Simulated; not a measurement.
# Se2ErRb, PBE: a self-consistent calculation at fixed positions

Program: an electronic-structure code (development build), plane waves with its own PAW datasets. The cell matches entry 4318777 of the Crystallography Open Database, at 1.049 times its volume per atom.

## Input

Lengths are in Å, energies in eV and positions fractional. Keys for the starting density, mixing and convergence are left out.

```yaml
crystal:
  lattice:
    - [4.220669, 0.0, 0.0]
    - [-2.110334, 3.65521, 0.0]
    - [0.0, -2.436803, 7.984603]
  atoms:
    - { symbol: Se, position: [0.2322, 0.4644, 0.6966] }
    - { symbol: Se, position: [0.7678, 0.5356, 0.3034] }
    - { symbol: Er, position: [0.5, 0.0, 0.5] }
    - { symbol: Rb, position: [0.0, 0.0, 0.0] }
kpoints:
  mp_grid: { grid: [5, 5, 3], shift: [0.0, 0.0, 0.5] }
magnetization:
  spin_polarized: false
scf:
  occupations: { method: fermi_dirac }
  lower_state_search: "off"
hamiltonian:
  pseudopotentials: { kind: paw }
  xc: pbe
basis:
  ecutwfc: 420
```

## Result

- Free energy: -26297.8223 eV per cell, -6574.4556 eV per atom (its zero depends on the PAW datasets)
- Energy extrapolated to zero smearing: -26297.5307 eV per cell
- Valence electrons: 63
- k-points at the start of the run: 24
- Spin: not polarised

Electrons near each atom are the smooth valence density's integral over a sphere (radii in Å: Se 1.40, Er 1.40, Rb 1.40). The spheres may overlap, only waves up to 11 Å⁻¹ are summed, and the values aren't ionic charges.

| Atom | Electrons |
|---|---|
| Se 1 | 15.07 |
| Se 2 | 15.07 |
| Er 3 | 19.88 |
| Rb 4 | 7.45 |

Long-wave Fourier components of the smooth valence density, as its integral over the cell times exp(-iG·r), in electrons:

| h k l | d, Å | Re | Im |
|---|---|---|---|
| 0 0 1 | 7.985 | -22.5 | 0.00 |
| 0 0 2 | 3.992 | 2.32 | 0.00 |
| 0 1 -1 | 3.613 | -8.21 | 0.00 |
| 1 0 0 | 3.613 | -8.21 | 0.00 |
| 1 -1 0 | 3.613 | -8.21 | 0.00 |
| 0 1 0 | 3.496 | -2.58 | 0.00 |
| 1 -1 1 | 3.496 | -2.58 | 0.00 |
| 1 0 -1 | 3.496 | -2.58 | 0.00 |
| 0 1 -2 | 3.120 | 39.5 | 0.00 |
| 1 0 1 | 3.120 | 39.5 | 0.00 |
| 1 -1 -1 | 3.120 | 39.5 | 0.00 |
| 0 1 1 | 2.906 | 1.12 | 0.00 |
| 1 -1 2 | 2.906 | 1.12 | 0.00 |
| 1 0 -2 | 2.906 | 1.12 | 0.00 |

This state isn't known to be the ground state.
